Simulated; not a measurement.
# MnCl2Cd3Te3, r2SCAN: a self-consistent calculation at fixed positions

Program: an electronic-structure code (development build), plane waves with its own PAW datasets. The cell is a stack of two films. It was generated, and needn't be a real material.

## Input

Lengths are in Å, energies in eV and positions fractional. Keys for the starting density, mixing and convergence are left out.

```yaml
crystal:
  lattice:
    - [4.247044, -0.011244, -0.025332]
    - [-2.113784, -3.632544, 0.032528]
    - [-0.116958, -0.105889, 19.305321]
  atoms:
    - { symbol: Mn, position: [0.140039, 0.121486, 0.028594] }
    - { symbol: Cl, position: [0.011305, 0.073468, 0.212767] }
    - { symbol: Cl, position: [0.407778, 0.76767, 0.084875] }
    - { symbol: Cd, position: [0.988556, 0.428663, 0.360679] }
    - { symbol: Cd, position: [0.32727, 0.131196, 0.581239] }
    - { symbol: Cd, position: [0.61973, 0.808027, 0.817538] }
    - { symbol: Te, position: [0.312666, 0.123001, 0.420774] }
    - { symbol: Te, position: [0.66872, 0.818601, 0.635877] }
    - { symbol: Te, position: [0.998755, 0.477273, 0.883002] }
kpoints:
  mp_grid: { grid: [5, 5, 1], shift: [0.0, 0.0, 0.5] }
magnetization:
  spin_polarized: false
scf:
  occupations: { method: fermi_dirac }
  lower_state_search: "off"
hamiltonian:
  pseudopotentials: { kind: paw }
  xc: r2scan
basis:
  ecutwfc: 500
```

## Result

- Free energy: -51858.7855 eV per cell, -5762.0873 eV per atom (its zero depends on the PAW datasets)
- Energy extrapolated to zero smearing: -51858.6767 eV per cell
- Valence electrons: 137
- k-points at the start of the run: 13
- Spin: not polarised

Electrons near each atom are the smooth valence density's integral over a sphere (radii in Å: Mn 1.40, Cl 1.28, Cd 1.40, Te 1.40). The spheres may overlap, only waves up to 11 Å⁻¹ are summed, and the values aren't ionic charges.

| Atom | Electrons |
|---|---|
| Mn 1 | 13.70 |
| Cl 2 | 6.04 |
| Cl 3 | 6.11 |
| Cd 4 | 18.71 |
| Cd 5 | 18.84 |
| Cd 6 | 18.71 |
| Te 7 | 14.24 |
| Te 8 | 14.26 |
| Te 9 | 14.20 |

Long-wave Fourier components of the smooth valence density, as its integral over the cell times exp(-iG·r), in electrons:

| h k l | d, Å | Re | Im |
|---|---|---|---|
| 0 0 1 | 19.303 | -12.2 | 14.5 |
| 0 0 2 | 9.652 | 12.1 | 15.6 |
| 0 0 3 | 6.434 | 7.34 | 0.72 |
| 0 0 4 | 4.826 | -45.6 | -28.1 |
| 0 0 5 | 3.861 | 42.9 | -21.2 |
| 1 0 0 | 3.676 | 6.41 | -14.0 |
| 1 -1 0 | 3.659 | 9.03 | 9.22 |
| 0 1 0 | 3.638 | 16.3 | -8.25 |
| 1 0 -1 | 3.615 | 29.4 | 30.2 |
| 1 0 1 | 3.608 | -4.81 | -16.2 |
| 1 -1 -1 | 3.606 | 11.7 | 11.3 |
| 1 -1 1 | 3.585 | -10.0 | 29.9 |
| 0 1 1 | 3.582 | -29.8 | 21.1 |
| 0 1 -1 | 3.568 | 16.9 | 6.86 |

This state isn't known to be the ground state.
